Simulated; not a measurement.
# InHo3N, RPBE: a self-consistent calculation at fixed positions

Program: an electronic-structure code (development build), plane waves with its own PAW datasets. The cell is a known structure type with other elements put in, then strained and with its atoms displaced. It was generated, and needn't be a real material.

## Input

Lengths are in Å, energies in eV and positions fractional. Keys for the starting density, mixing and convergence are left out.

```yaml
crystal:
  lattice:
    - [4.769323, -0.008866, -0.029982]
    - [-0.008866, 4.789925, -0.024314]
    - [-0.029982, -0.024314, 4.780459]
  atoms:
    - { symbol: In, position: [0.007224, 0.028646, 0.003114] }
    - { symbol: Ho, position: [0.435524, 0.503164, 0.050347] }
    - { symbol: Ho, position: [0.985754, 0.486883, 0.49385] }
    - { symbol: Ho, position: [0.554013, 0.016357, 0.512938] }
    - { symbol: "N", position: [0.459263, 0.543928, 0.523959] }
kpoints:
  mp_grid: { grid: [4, 4, 4], shift: [0.0, 0.5, 0.0] }
magnetization:
  spin_polarized: false
scf:
  occupations: { method: fermi_dirac, width: 0.0557 }
  lower_state_search: "off"
hamiltonian:
  pseudopotentials: { kind: paw }
  xc: rpbe
basis:
  ecutwfc: 420
```

## Result

- Free energy: -39979.8792 eV per cell, -7995.9758 eV per atom (its zero depends on the PAW datasets)
- Energy extrapolated to zero smearing: -39979.4865 eV per cell
- Valence electrons: 81
- k-points at the start of the run: 32
- Spin: not polarised

Electrons near each atom are the smooth valence density's integral over a sphere (radii in Å: In 1.40, Ho 1.40, N 1.02). The spheres may overlap, only waves up to 11 Å⁻¹ are summed, and the values aren't ionic charges.

| Atom | Electrons |
|---|---|
| In 1 | 11.59 |
| Ho 2 | 19.10 |
| Ho 3 | 19.11 |
| Ho 4 | 19.07 |
| N 5 | 4.86 |

Long-wave Fourier components of the smooth valence density, as the integral over the cell of the density times exp(-iG·r), in electrons:

| h k l | d, Å | Re | Im |
|---|---|---|---|
| 0 1 0 | 4.790 | -11.3 | -3.49 |
| 0 0 1 | 4.780 | -12.0 | -4.18 |
| 1 0 0 | 4.769 | -8.84 | -1.12 |
| 0 1 -1 | 3.401 | -1.94 | -5.18 |
| 1 0 -1 | 3.397 | 0.44 | -12.9 |
| 1 -1 0 | 3.386 | -3.94 | 12.4 |
| 1 1 0 | 3.373 | -2.11 | 7.28 |
| 0 1 1 | 3.366 | -2.01 | 6.03 |
| 1 0 1 | 3.355 | -3.59 | -9.21 |
| 1 1 -1 | 2.777 | 38.2 | 3.62 |
| 1 -1 -1 | 2.765 | 39.3 | 5.28 |
| 1 -1 1 | 2.761 | 41.6 | -2.45 |
| 1 1 1 | 2.735 | 39.6 | -3.95 |
| 0 2 0 | 2.395 | 41.7 | -4.47 |

This state isn't known to be the ground state. Spin polarisation was switched off, and a magnetic state may lie much lower.
